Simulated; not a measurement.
# Pb2S4N4C4, a composed functional: a self-consistent calculation at fixed positions

Program: an electronic-structure code (development build), plane waves with its own PAW datasets. The cell is strained, with displaced atoms. It was generated, and needn't be a real material.

## Input

Lengths are in Å, energies in eV and positions fractional. Keys for the starting density, mixing and convergence are left out.

```yaml
crystal:
  lattice:
    - [4.805522, 3.430322, 0.142016]
    - [4.810184, -3.437183, -0.052221]
    - [0.314408, -0.243632, -8.502031]
  atoms:
    - { symbol: Pb, position: [0.888808, 0.108552, 0.745285] }
    - { symbol: Pb, position: [0.110531, 0.881063, 0.250999] }
    - { symbol: S, position: [0.764061, 0.6435, 0.670607] }
    - { symbol: S, position: [0.349144, 0.230661, 0.82336] }
    - { symbol: S, position: [0.220679, 0.354442, 0.324322] }
    - { symbol: S, position: [0.650703, 0.766987, 0.175452] }
    - { symbol: "N", position: [0.285138, 0.82868, 0.557583] }
    - { symbol: "N", position: [0.186666, 0.705336, 0.94747] }
    - { symbol: "N", position: [0.727407, 0.154166, 0.435495] }
    - { symbol: "N", position: [0.841107, 0.278868, 0.047534] }
    - { symbol: C, position: [0.496818, 0.745591, 0.605951] }
    - { symbol: C, position: [0.255143, 0.506565, 0.89863] }
    - { symbol: C, position: [0.513526, 0.247594, 0.388352] }
    - { symbol: C, position: [0.746609, 0.492753, 0.099156] }
kpoints:
  mp_grid: { grid: [3, 3, 2], shift: [0.5, 0.0, 0.0] }
magnetization:
  spin_polarized: false
scf:
  occupations: { method: fermi_dirac, width: 0.011 }
  lower_state_search: "off"
hamiltonian:
  pseudopotentials: { kind: paw }
  xc: { exchange: rpw86, correlation: lda }
basis:
  ecutwfc: 420
```

## Result

- Free energy: -30526.9516 eV per cell, -2180.4965 eV per atom (its zero depends on the PAW datasets)
- Energy extrapolated to zero smearing: -30526.9516 eV per cell
- Valence electrons: 88
- k-points at the start of the run: 10
- Spin: not polarised

Electrons near each atom are the smooth valence density's integral over a sphere (radii in Å: Pb 1.40, S 1.32, N 1.02, C 1.06). The spheres may overlap, only waves up to 11 Å⁻¹ are summed, and the values aren't ionic charges.

| Atom | Electrons |
|---|---|
| Pb 1 | 11.71 |
| Pb 2 | 11.72 |
| S 3 | 5.79 |
| S 4 | 5.53 |
| S 5 | 5.53 |
| S 6 | 5.53 |
| N 7 | 5.16 |
| N 8 | 5.22 |
| N 9 | 5.12 |
| N 10 | 5.00 |
| C 11 | 4.71 |
| C 12 | 4.61 |
| C 13 | 4.45 |
| C 14 | 4.28 |

Long-wave Fourier components of the smooth valence density, as the integral over the cell of the density times exp(-iG·r), in electrons:

| h k l | d, Å | Re | Im |
|---|---|---|---|
| 0 0 1 | 8.494 | -0.16 | -0.17 |
| 1 0 0 | 5.585 | 8.65 | -0.06 |
| 0 1 0 | 5.582 | 8.07 | 0.66 |
| 1 1 0 | 4.806 | 19.6 | 0.09 |
| 0 1 1 | 4.804 | -2.51 | -0.46 |
| 1 0 -1 | 4.733 | 11.9 | -0.07 |
| 1 0 1 | 4.603 | 1.63 | -1.28 |
| 0 1 -1 | 4.537 | -13.8 | -0.40 |
| 0 0 2 | 4.247 | -12.8 | -0.12 |
| 1 1 1 | 4.233 | 1.05 | 0.19 |
| 1 1 -1 | 4.134 | -1.06 | -0.26 |
| 0 1 2 | 3.486 | 2.91 | 0.11 |
| 1 0 -2 | 3.431 | -23.2 | 0.08 |
| 1 -1 0 | 3.430 | -2.44 | 1.72 |

This state isn't known to be the ground state.
